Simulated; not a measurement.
# I2O2Cl2, a composed functional: a self-consistent calculation at fixed positions

Program: an electronic-structure code (development build), plane waves with its own PAW datasets. The cell matches entry 9009192 of the Crystallography Open Database, at 1.048 times its volume per atom.

## Input

Lengths are in Å, energies in eV and positions fractional. Keys for the starting density, mixing and convergence are left out.

```yaml
crystal:
  lattice:
    - [4.12889952, 0.0, 0.0]
    - [0.0, 3.57837958, 0.0]
    - [0.0, 0.0, 8.20701306]
  atoms:
    - { symbol: I, position: [0.0, 0.5, 0.121] }
    - { symbol: I, position: [0.5, 0.0, 0.879] }
    - { symbol: O, position: [0.0, 0.0, 0.97] }
    - { symbol: O, position: [0.5, 0.5, 0.03] }
    - { symbol: Cl, position: [0.0, 0.0, 0.345] }
    - { symbol: Cl, position: [0.5, 0.5, 0.655] }
kpoints:
  mp_grid: { grid: [4, 5, 3], shift: [0.0, 0.0, 0.0] }
magnetization:
  spin_polarized: false
scf:
  occupations: { method: cold, width: 0.0437 }
  lower_state_search: "off"
hamiltonian:
  pseudopotentials: { kind: paw }
  xc: { exchange: { rpbe: 0.88, slater: 0.12 }, correlation: lyp }
basis:
  ecutwfc: 420
```

## Result

- Free energy: -18260.0515 eV per cell, -3043.3419 eV per atom (its zero depends on the PAW datasets)
- Energy extrapolated to zero smearing: -18260.0511 eV per cell
- Valence electrons: 60
- k-points at the start of the run: 18
- Spin: not polarised

Electrons near each atom are the smooth valence density's integral over a sphere (radii in Å: I 1.40, O 0.95, Cl 1.28). The spheres may overlap, only waves up to 11 Å⁻¹ are summed, and the values aren't ionic charges.

| Atom | Electrons |
|---|---|
| I 1 | 15.18 |
| I 2 | 15.18 |
| O 3 | 5.71 |
| O 4 | 5.71 |
| Cl 5 | 6.23 |
| Cl 6 | 6.23 |

Long-wave Fourier components of the smooth valence density, as its integral over the cell times exp(-iG·r), in electrons:

| h k l | d, Å | Re | Im |
|---|---|---|---|
| 0 0 1 | 8.207 | 26.5 | 0.00 |
| 0 0 2 | 4.104 | 7.13 | 0.00 |
| 1 0 1 | 3.688 | 0.00 | -21.4 |
| 1 0 -1 | 3.688 | 0.00 | 21.4 |
| 0 1 1 | 3.280 | 0.00 | 10.0 |
| 0 1 -1 | 3.280 | 0.00 | -10.0 |
| 1 0 2 | 2.911 | 0.00 | -10.1 |
| 1 0 -2 | 2.911 | 0.00 | 10.1 |
| 0 0 3 | 2.736 | 1.01 | 0.00 |
| 1 1 0 | 2.704 | -4.13 | 0.00 |
| 1 -1 0 | 2.704 | -4.13 | 0.00 |
| 0 1 2 | 2.697 | 0.00 | 26.8 |
| 0 1 -2 | 2.697 | 0.00 | -26.8 |
| 1 1 1 | 2.568 | -7.82 | 0.00 |

This state isn't known to be the ground state.
